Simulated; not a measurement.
# YNa2, r2SCAN: a self-consistent calculation at fixed positions

Program: an electronic-structure code (development build), plane waves with its own PAW datasets. The cell is a known structure type with other elements put in, at an estimated volume. It was generated, and needn't be a real material.

## Input

Lengths are in Å, energies in eV and positions fractional. Keys for the starting density, mixing and convergence are left out.

```yaml
crystal:
  lattice:
    - [0.0, 3.324899, 3.324899]
    - [3.324899, 0.0, 3.324899]
    - [3.324899, 3.324899, 0.0]
  atoms:
    - { symbol: "Y", position: [0.0, 0.0, 0.0] }
    - { symbol: Na, position: [0.25, 0.25, 0.25] }
    - { symbol: Na, position: [0.75, 0.75, 0.75] }
kpoints:
  mp_grid: { grid: [5, 5, 5], shift: [0.0, 0.0, 0.0] }
magnetization:
  spin_polarized: false
scf:
  occupations: { method: cold, width: 0.0218 }
  lower_state_search: "off"
hamiltonian:
  pseudopotentials: { kind: paw }
  xc: r2scan
basis:
  ecutwfc: 500
```

## Result

- Free energy: -6832.5141 eV per cell, -2277.5047 eV per atom (its zero depends on the PAW datasets)
- Energy extrapolated to zero smearing: -6832.5135 eV per cell
- Valence electrons: 29
- k-points at the start of the run: 10
- Spin: not polarised

Electrons near each atom are the smooth valence density's integral over a sphere (radii in Å: Y 1.40, Na 1.40). The spheres may overlap, only waves up to 11 Å⁻¹ are summed, and the values aren't ionic charges.

| Atom | Electrons |
|---|---|
| Y 1 | 8.95 |
| Na 2 | 8.60 |
| Na 3 | 8.60 |

Long-wave Fourier components of the smooth valence density, as its integral over the cell times exp(-iG·r), in electrons:

| h k l | d, Å | Re | Im |
|---|---|---|---|
| 0 1 0 | 3.839 | 6.48 | 0.00 |
| 1 0 0 | 3.839 | 6.48 | 0.00 |
| 0 0 1 | 3.839 | 6.48 | 0.00 |
| 1 1 1 | 3.839 | 6.48 | 0.00 |
| 0 1 1 | 3.325 | -7.95 | 0.00 |
| 1 0 1 | 3.325 | -7.95 | 0.00 |
| 1 1 0 | 3.325 | -7.95 | 0.00 |
| 0 1 -1 | 2.351 | 15.6 | 0.00 |
| 1 0 -1 | 2.351 | 15.6 | 0.00 |
| 1 -1 0 | 2.351 | 15.6 | 0.00 |
| 1 1 2 | 2.351 | 15.6 | 0.00 |
| 1 2 1 | 2.351 | 15.6 | 0.00 |
| 2 1 1 | 2.351 | 15.6 | 0.00 |
| 0 1 2 | 2.005 | 2.90 | 0.00 |

This state isn't known to be the ground state.
